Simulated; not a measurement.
# Ru2Bi2, ωPBEh: a self-consistent calculation at fixed positions

Program: an electronic-structure code (development build), plane waves with its own PAW datasets. The cell is a known structure type with other elements put in, at an estimated volume. It was generated, and needn't be a real material.

## Input

Lengths are in Å, energies in eV and positions fractional. Keys for the starting density, mixing and convergence are left out.

```yaml
crystal:
  lattice:
    - [4.148208, 0.0, 0.0]
    - [-2.074104, 3.592455, 0.0]
    - [0.0, 0.0, 5.737982]
  atoms:
    - { symbol: Ru, position: [0.0, 0.0, 0.0] }
    - { symbol: Ru, position: [0.0, 0.0, 0.5] }
    - { symbol: Bi, position: [0.33333, 0.66667, 0.25] }
    - { symbol: Bi, position: [0.66666, 0.33333, 0.75] }
kpoints:
  mp_grid: { grid: [3, 3, 2], shift: [0, 0, 0] }
magnetization:
  spin_polarized: false
scf:
  occupations: { method: fermi_dirac }
hamiltonian:
  pseudopotentials: { kind: paw }
  xc: wpbeh
basis:
  ecutwfc: 420
```

## Result

The hybrid ran on the mesh above. Its free energy and density were then corrected to a 5×5×3 mesh, by adding the change that a PBE run showed between the two meshes.

- Free energy: -36531.0955 eV per cell, -9132.7739 eV per atom (its zero depends on the PAW datasets)
- Valence electrons: 62
- k-points at the start of the run: 6
- Spin: not polarised

Electrons near each atom are the smooth valence density's integral over a sphere (radii in Å: Ru 1.40, Bi 1.40). The spheres may overlap, only waves up to 11 Å⁻¹ are summed, and the values aren't ionic charges.

| Atom | Electrons |
|---|---|
| Ru 1 | 15.18 |
| Ru 2 | 15.18 |
| Bi 3 | 12.95 |
| Bi 4 | 12.95 |

Long-wave Fourier components of the smooth valence density, as its integral over the cell times exp(-iG·r), in electrons:

| h k l | d, Å | Re | Im |
|---|---|---|---|
| 0 1 0 | 3.592 | 13.0 | 0.00 |
| 1 0 0 | 3.592 | 13.0 | 0.00 |
| 1 -1 0 | 3.592 | 13.0 | 0.00 |
| 0 1 1 | 3.045 | 13.8 | 0.00 |
| 0 1 -1 | 3.045 | -13.8 | 0.00 |
| 1 0 1 | 3.045 | -13.8 | 0.00 |
| 1 0 -1 | 3.045 | 13.8 | 0.00 |
| 1 -1 1 | 3.045 | 13.8 | 0.00 |
| 1 -1 -1 | 3.045 | -13.8 | 0.00 |
| 0 0 2 | 2.869 | 3.55 | 0.00 |
| 0 1 2 | 2.242 | 19.1 | 0.00 |
| 0 1 -2 | 2.242 | 19.1 | 0.00 |
| 1 0 2 | 2.242 | 19.1 | 0.00 |
| 1 0 -2 | 2.242 | 19.1 | 0.00 |

This state isn't known to be the ground state.
